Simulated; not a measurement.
# As2CaZn2, a composed functional: a self-consistent calculation at fixed positions

Program: an electronic-structure code (development build), plane waves with its own PAW datasets. The cell is strained, with displaced atoms. It was generated, and needn't be a real material.

## Input

Lengths are in Å, energies in eV and positions fractional. Keys for the starting density, mixing and convergence are left out.

```yaml
crystal:
  lattice:
    - [4.170884, 0.001589, -0.003679]
    - [-2.084066, 3.544489, 0.001699]
    - [-0.006196, -0.000274, 7.140346]
  atoms:
    - { symbol: As, position: [0.281917, 0.699161, 0.265439] }
    - { symbol: As, position: [0.688165, 0.357557, 0.755817] }
    - { symbol: Ca, position: [0.973261, 0.941706, 0.002873] }
    - { symbol: Zn, position: [0.313318, 0.66061, 0.630941] }
    - { symbol: Zn, position: [0.721814, 0.36575, 0.383815] }
kpoints:
  mp_grid: { grid: [5, 5, 3], shift: [0.0, 0.0, 0.0] }
magnetization:
  spin_polarized: false
scf:
  occupations: { method: fermi_dirac }
  lower_state_search: "off"
hamiltonian:
  pseudopotentials: { kind: paw }
  xc:
    exchange: { pbe: { weight: 1.0, kappa: 0.45, mu: 0.2052 } }
    correlation: { pbe: { weight: 1.0, beta: 0.0589 } }
basis:
  ecutwfc: 420
```

## Result

- Free energy: -18115.3153 eV per cell, -3623.0631 eV per atom (its zero depends on the PAW datasets)
- Energy extrapolated to zero smearing: -18115.3140 eV per cell
- Valence electrons: 64
- k-points at the start of the run: 38
- Spin: not polarised

Electrons near each atom are the smooth valence density's integral over a sphere (radii in Å: As 1.40, Ca 1.40, Zn 1.40). The spheres may overlap, only waves up to 11 Å⁻¹ are summed, and the values aren't ionic charges.

| Atom | Electrons |
|---|---|
| As 1 | 14.33 |
| As 2 | 14.25 |
| Ca 3 | 8.51 |
| Zn 4 | 11.29 |
| Zn 5 | 11.42 |

Long-wave Fourier components of the smooth valence density, as its integral over the cell times exp(-iG·r), in electrons:

| h k l | d, Å | Re | Im |
|---|---|---|---|
| 0 0 1 | 7.140 | -7.94 | 0.63 |
| 1 0 0 | 3.596 | -5.34 | 1.01 |
| 1 -1 0 | 3.594 | -19.9 | -5.25 |
| 0 0 2 | 3.570 | -15.5 | 2.73 |
| 0 1 0 | 3.545 | -15.5 | 5.13 |
| 1 0 -1 | 3.214 | 17.8 | 4.91 |
| 1 -1 -1 | 3.212 | 9.30 | -5.61 |
| 1 0 1 | 3.210 | 0.81 | -2.03 |
| 1 -1 1 | 3.208 | 18.5 | 2.03 |
| 0 1 -1 | 3.175 | 4.54 | 3.61 |
| 0 1 1 | 3.175 | 21.4 | -2.23 |
| 1 0 -2 | 2.536 | 23.3 | 1.64 |
| 1 -1 -2 | 2.535 | 4.58 | 3.67 |
| 1 0 2 | 2.532 | -3.46 | 3.37 |

This state isn't known to be the ground state.
